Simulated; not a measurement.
# As2Cs2H4O7, r2SCAN: a self-consistent calculation at fixed positions

Program: an electronic-structure code (development build), plane waves with its own PAW datasets. The cell is a crystal's, with a point defect. It was generated, and needn't be a real material.

## Input

Lengths are in Å, energies in eV and positions fractional. Keys for the starting density, mixing and convergence are left out.

```yaml
crystal:
  lattice:
    - [0.03416, 5.651789, 4.176098]
    - [0.134197, -5.501389, 3.963914]
    - [5.585516, -0.127079, -3.94683]
  atoms:
    - { symbol: As, position: [0.999991, 0.000592, 0.999109] }
    - { symbol: As, position: [0.751248, 0.254765, 0.497578] }
    - { symbol: Cs, position: [0.493209, 0.488903, 0.996518] }
    - { symbol: Cs, position: [0.222014, 0.735623, 0.505824] }
    - { symbol: H, position: [0.004892, 0.643046, 0.913911] }
    - { symbol: H, position: [0.735371, 0.083811, 0.093667] }
    - { symbol: H, position: [0.824959, 0.965341, 0.558329] }
    - { symbol: H, position: [0.396327, 0.253366, 0.43355] }
    - { symbol: O, position: [0.216928, 0.281648, 0.243228] }
    - { symbol: O, position: [0.039282, 0.989349, 0.763409] }
    - { symbol: O, position: [0.717929, 0.274436, 0.264884] }
    - { symbol: O, position: [0.025723, 0.463623, 0.729342] }
    - { symbol: O, position: [0.020327, 0.771356, 0.052146] }
    - { symbol: O, position: [0.7482, 0.97399, 0.950508] }
    - { symbol: O, position: [0.724295, 0.985163, 0.446549] }
kpoints:
  mp_grid: { grid: [3, 3, 3], shift: [0.5, 0.0, 0.5] }
magnetization:
  spin_polarized: false
scf:
  occupations: { method: fermi_dirac }
  lower_state_search: "off"
hamiltonian:
  pseudopotentials: { kind: paw }
  xc: r2scan
basis:
  ecutwfc: 500
```

## Result

- Free energy: -25144.1497 eV per cell, -1676.2766 eV per atom (its zero depends on the PAW datasets)
- Energy extrapolated to zero smearing: -25144.1497 eV per cell
- Valence electrons: 94
- k-points at the start of the run: 14
- Spin: not polarised

Electrons near each atom are the smooth valence density's integral over a sphere (radii in Å: As 1.40, Cs 1.40, H 0.66, O 0.95). The spheres may overlap, only waves up to 11 Å⁻¹ are summed, and the values aren't ionic charges.

| Atom | Electrons |
|---|---|
| As 1 | 16.49 |
| As 2 | 16.34 |
| Cs 3 | 6.68 |
| Cs 4 | 6.69 |
| H 5 | 0.95 |
| H 6 | 0.80 |
| H 7 | 1.21 |
| H 8 | 0.45 |
| O 9 | 5.62 |
| O 10 | 5.75 |
| O 11 | 5.93 |
| O 12 | 5.73 |
| O 13 | 5.92 |
| O 14 | 5.98 |
| O 15 | 6.06 |

Long-wave Fourier components of the smooth valence density, as its integral over the cell times exp(-iG·r), in electrons:

| h k l | d, Å | Re | Im |
|---|---|---|---|
| 1 0 0 | 5.822 | 23.9 | 15.5 |
| 0 1 0 | 5.719 | 16.4 | -12.6 |
| 1 0 -1 | 5.702 | 9.54 | -18.3 |
| 0 0 1 | 5.665 | 4.48 | -1.75 |
| 1 -1 0 | 5.573 | 0.41 | 5.16 |
| 0 1 -1 | 5.501 | 18.6 | 11.7 |
| 1 1 -1 | 4.065 | -1.02 | 4.46 |
| 1 -1 -1 | 4.012 | 35.2 | -5.12 |
| 1 -1 1 | 3.935 | 31.8 | -3.60 |
| 1 1 0 | 3.372 | 26.9 | 16.1 |
| 2 0 -1 | 3.345 | 32.8 | -16.0 |
| 0 1 1 | 3.326 | 0.46 | 13.7 |
| 1 0 1 | 3.323 | 14.0 | 0.85 |
| 2 -1 0 | 3.282 | -0.15 | -20.1 |

This state isn't known to be the ground state.
